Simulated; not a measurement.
# Nb5Sb4, r2SCAN: a self-consistent calculation at fixed positions

Program: an electronic-structure code (development build), plane waves with its own PAW datasets. The cell is a known structure type with other elements put in, at an estimated volume. It was generated, and needn't be a real material.

## Input

Lengths are in Å, energies in eV and positions fractional. Keys for the starting density, mixing and convergence are left out.

```yaml
crystal:
  lattice:
    - [0.0, 0.0, 3.535737]
    - [5.10808, -5.10808, 1.767869]
    - [5.10808, 5.10808, -1.767869]
  atoms:
    - { symbol: Nb, position: [0.0, 0.0, 0.0] }
    - { symbol: Nb, position: [0.31212, 0.05866, 0.6829] }
    - { symbol: Nb, position: [0.37078, 0.3171, 0.05866] }
    - { symbol: Nb, position: [0.68788, 0.94134, 0.3171] }
    - { symbol: Nb, position: [0.62922, 0.6829, 0.94134] }
    - { symbol: Sb, position: [0.05161, 0.24427, 0.34749] }
    - { symbol: Sb, position: [0.29588, 0.65251, 0.24427] }
    - { symbol: Sb, position: [0.94839, 0.75573, 0.65251] }
    - { symbol: Sb, position: [0.70412, 0.34749, 0.75573] }
kpoints:
  mp_grid: { grid: [5, 3, 3], shift: [0.0, 0.5, 0.5] }
magnetization:
  spin_polarized: false
scf:
  occupations: { method: gaussian, width: 0.1521 }
  lower_state_search: "off"
hamiltonian:
  pseudopotentials: { kind: paw }
  xc: r2scan
basis:
  ecutwfc: 500
```

## Result

- Free energy: -48817.8572 eV per cell, -5424.2064 eV per atom (its zero depends on the PAW datasets)
- Energy extrapolated to zero smearing: -48817.8331 eV per cell
- Valence electrons: 125
- k-points at the start of the run: 23
- Spin: not polarised

Electrons near each atom are the smooth valence density's integral over a sphere (radii in Å: Nb 1.40, Sb 1.40). The spheres may overlap, only waves up to 11 Å⁻¹ are summed, and the values aren't ionic charges.

| Atom | Electrons |
|---|---|
| Nb 1 | 11.41 |
| Nb 2 | 11.41 |
| Nb 3 | 11.41 |
| Nb 4 | 11.41 |
| Nb 5 | 11.41 |
| Sb 6 | 13.37 |
| Sb 7 | 13.37 |
| Sb 8 | 13.37 |
| Sb 9 | 13.37 |

Long-wave Fourier components of the smooth valence density, as its integral over the cell times exp(-iG·r), in electrons:

| h k l | d, Å | Re | Im |
|---|---|---|---|
| 0 0 1 | 7.224 | 9.00 | 0.00 |
| 0 1 0 | 7.224 | 9.00 | 0.00 |
| 0 1 1 | 5.108 | -6.34 | 0.00 |
| 0 1 -1 | 5.108 | -6.34 | 0.00 |
| 0 0 2 | 3.612 | -17.9 | 0.00 |
| 0 2 0 | 3.612 | -17.9 | 0.00 |
| 1 0 -1 | 3.341 | 4.13 | 0.00 |
| 1 1 0 | 3.341 | 4.13 | 0.00 |
| 1 1 -1 | 3.341 | 4.13 | 0.00 |
| 1 0 0 | 3.341 | 4.13 | 0.00 |
| 0 1 2 | 3.231 | 10.3 | 0.00 |
| 0 1 -2 | 3.231 | -1.44 | 0.00 |
| 0 2 1 | 3.231 | -1.44 | 0.00 |
| 0 2 -1 | 3.231 | 10.3 | 0.00 |

This state isn't known to be the ground state.
